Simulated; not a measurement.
# Na2Be2H6, PBE: a self-consistent calculation at fixed positions

Program: an electronic-structure code (development build), plane waves with its own PAW datasets. The cell is strained, with displaced atoms. It was generated, and needn't be a real material.

## Input

Lengths are in Å, energies in eV and positions fractional. Keys for the starting density, mixing and convergence are left out.

```yaml
crystal:
  lattice:
    - [3.254808, 8.8e-05, -3.254851]
    - [6.5e-05, 3.254874, -2.3e-05]
    - [3.254712, 4.2e-05, 3.254756]
  atoms:
    - { symbol: Na, position: [0.020927, 0.490619, 0.502103] }
    - { symbol: Na, position: [0.489445, 0.472041, 0.98828] }
    - { symbol: Be, position: [0.995306, 0.007388, 0.003773] }
    - { symbol: Be, position: [0.490487, 0.001284, 0.509926] }
    - { symbol: H, position: [0.256749, 0.998758, 0.740906] }
    - { symbol: H, position: [0.757774, 0.987874, 0.250662] }
    - { symbol: H, position: [0.243047, 0.997236, 0.24914] }
    - { symbol: H, position: [0.746776, 0.99786, 0.762508] }
    - { symbol: H, position: [0.999967, 0.513426, 0.993117] }
    - { symbol: H, position: [0.491434, 0.503439, 0.492899] }
kpoints:
  mp_grid: { grid: [4, 6, 4], shift: [0.0, 0.0, 0.0] }
magnetization:
  spin_polarized: false
scf:
  occupations: { method: fermi_dirac }
  lower_state_search: "off"
hamiltonian:
  pseudopotentials: { kind: paw }
  xc: pbe
basis:
  ecutwfc: 420
```

## Result

- Free energy: -3253.8861 eV per cell, -325.3886 eV per atom (its zero depends on the PAW datasets)
- Energy extrapolated to zero smearing: -3253.8860 eV per cell
- Valence electrons: 28
- k-points at the start of the run: 52
- Spin: not polarised

Electrons near each atom are the smooth valence density's integral over a sphere (radii in Å: Na 1.40, Be 1.31, H 0.66). The spheres may overlap, only waves up to 11 Å⁻¹ are summed, and the values aren't ionic charges.

| Atom | Electrons |
|---|---|
| Na 1 | 8.51 |
| Na 2 | 8.51 |
| Be 3 | 2.28 |
| Be 4 | 2.26 |
| H 5 | 0.74 |
| H 6 | 0.71 |
| H 7 | 0.72 |
| H 8 | 0.72 |
| H 9 | 0.72 |
| H 10 | 0.72 |

Long-wave Fourier components of the smooth valence density, as its integral over the cell times exp(-iG·r), in electrons:

| h k l | d, Å | Re | Im |
|---|---|---|---|
| 1 0 0 | 4.603 | -0.02 | -1.60 |
| 0 0 1 | 4.603 | 0.00 | 0.70 |
| 0 1 0 | 3.255 | -10.7 | -1.49 |
| 1 0 -1 | 3.255 | -10.8 | 1.23 |
| 1 0 1 | 3.255 | -10.7 | 0.12 |
| 1 1 0 | 2.658 | -0.19 | 2.03 |
| 0 1 1 | 2.658 | 0.26 | -1.23 |
| 1 -1 0 | 2.658 | 0.14 | 0.50 |
| 0 1 -1 | 2.658 | -0.01 | -0.17 |
| 1 1 1 | 2.301 | 10.5 | 1.30 |
| 1 1 -1 | 2.301 | 10.7 | 0.92 |
| 2 0 0 | 2.301 | 10.6 | -0.57 |
| 1 -1 -1 | 2.301 | 10.6 | -1.85 |
| 1 -1 1 | 2.301 | 10.7 | -1.58 |

This state isn't known to be the ground state.
